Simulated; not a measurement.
# Pt4Sb3Se4, a composed functional: a self-consistent calculation at fixed positions

Program: an electronic-structure code (development build), plane waves with its own PAW datasets. The cell is a crystal's, with a point defect. It was generated, and needn't be a real material.

## Input

Lengths are in Å, energies in eV and positions fractional. Keys for the starting density, mixing and convergence are left out.

```yaml
crystal:
  lattice:
    - [6.467684, -0.02693, 0.011843]
    - [-0.02693, 6.391405, -0.03612]
    - [0.011843, -0.03612, 6.359206]
  atoms:
    - { symbol: Pt, position: [0.000594, 0.02642, 0.002877] }
    - { symbol: Pt, position: [0.501835, 0.016292, 0.469223] }
    - { symbol: Pt, position: [0.468822, 0.517651, 0.9943] }
    - { symbol: Pt, position: [0.032867, 0.567902, 0.513169] }
    - { symbol: Sb, position: [0.606833, 0.587649, 0.626854] }
    - { symbol: Sb, position: [0.835955, 0.33688, 0.13406] }
    - { symbol: Sb, position: [0.14816, 0.868008, 0.397033] }
    - { symbol: Se, position: [0.390614, 0.390755, 0.353918] }
    - { symbol: Se, position: [0.119886, 0.604808, 0.877776] }
    - { symbol: Se, position: [0.876054, 0.110294, 0.597939] }
    - { symbol: Se, position: [0.624468, 0.912653, 0.122401] }
kpoints:
  mp_grid: { grid: [3, 3, 3], shift: [0.0, 0.0, 0.0] }
magnetization:
  spin_polarized: false
scf:
  occupations: { method: fermi_dirac, width: 0.0174 }
  lower_state_search: "off"
hamiltonian:
  pseudopotentials: { kind: paw }
  xc: { exchange: { rpw86: 0.26, b88: 0.74 }, correlation: pbe }
basis:
  ecutwfc: 420
```

## Result

- Free energy: -91774.8290 eV per cell, -8343.1663 eV per atom (its zero depends on the PAW datasets)
- Energy extrapolated to zero smearing: -91774.8236 eV per cell
- Valence electrons: 181
- k-points at the start of the run: 14
- Spin: not polarised

Electrons near each atom are the smooth valence density's integral over a sphere (radii in Å: Pt 1.40, Sb 1.40, Se 1.40). The spheres may overlap, only waves up to 11 Å⁻¹ are summed, and the values aren't ionic charges.

| Atom | Electrons |
|---|---|
| Pt 1 | 16.92 |
| Pt 2 | 17.03 |
| Pt 3 | 17.05 |
| Pt 4 | 17.29 |
| Sb 5 | 13.11 |
| Sb 6 | 13.11 |
| Sb 7 | 13.55 |
| Se 8 | 15.12 |
| Se 9 | 15.10 |
| Se 10 | 14.95 |
| Se 11 | 14.96 |

Long-wave Fourier components of the smooth valence density, as its integral over the cell times exp(-iG·r), in electrons:

| h k l | d, Å | Re | Im |
|---|---|---|---|
| 1 0 0 | 6.468 | 3.65 | 3.85 |
| 0 1 0 | 6.391 | -6.88 | 7.39 |
| 0 0 1 | 6.359 | -10.1 | -12.8 |
| 1 -1 0 | 4.565 | -4.43 | 16.8 |
| 1 0 1 | 4.543 | 1.59 | 21.4 |
| 0 1 -1 | 4.533 | 3.98 | 12.9 |
| 1 1 0 | 4.527 | 23.9 | 17.0 |
| 1 0 -1 | 4.526 | 5.83 | -8.35 |
| 0 1 1 | 4.482 | -15.7 | -12.8 |
| 1 -1 1 | 3.727 | 13.1 | 20.5 |
| 1 1 -1 | 3.697 | 17.8 | -12.6 |
| 1 -1 -1 | 3.690 | 22.9 | 15.8 |
| 1 1 1 | 3.678 | 20.7 | 0.79 |
| 2 0 0 | 3.234 | 42.8 | -10.5 |

This state isn't known to be the ground state.
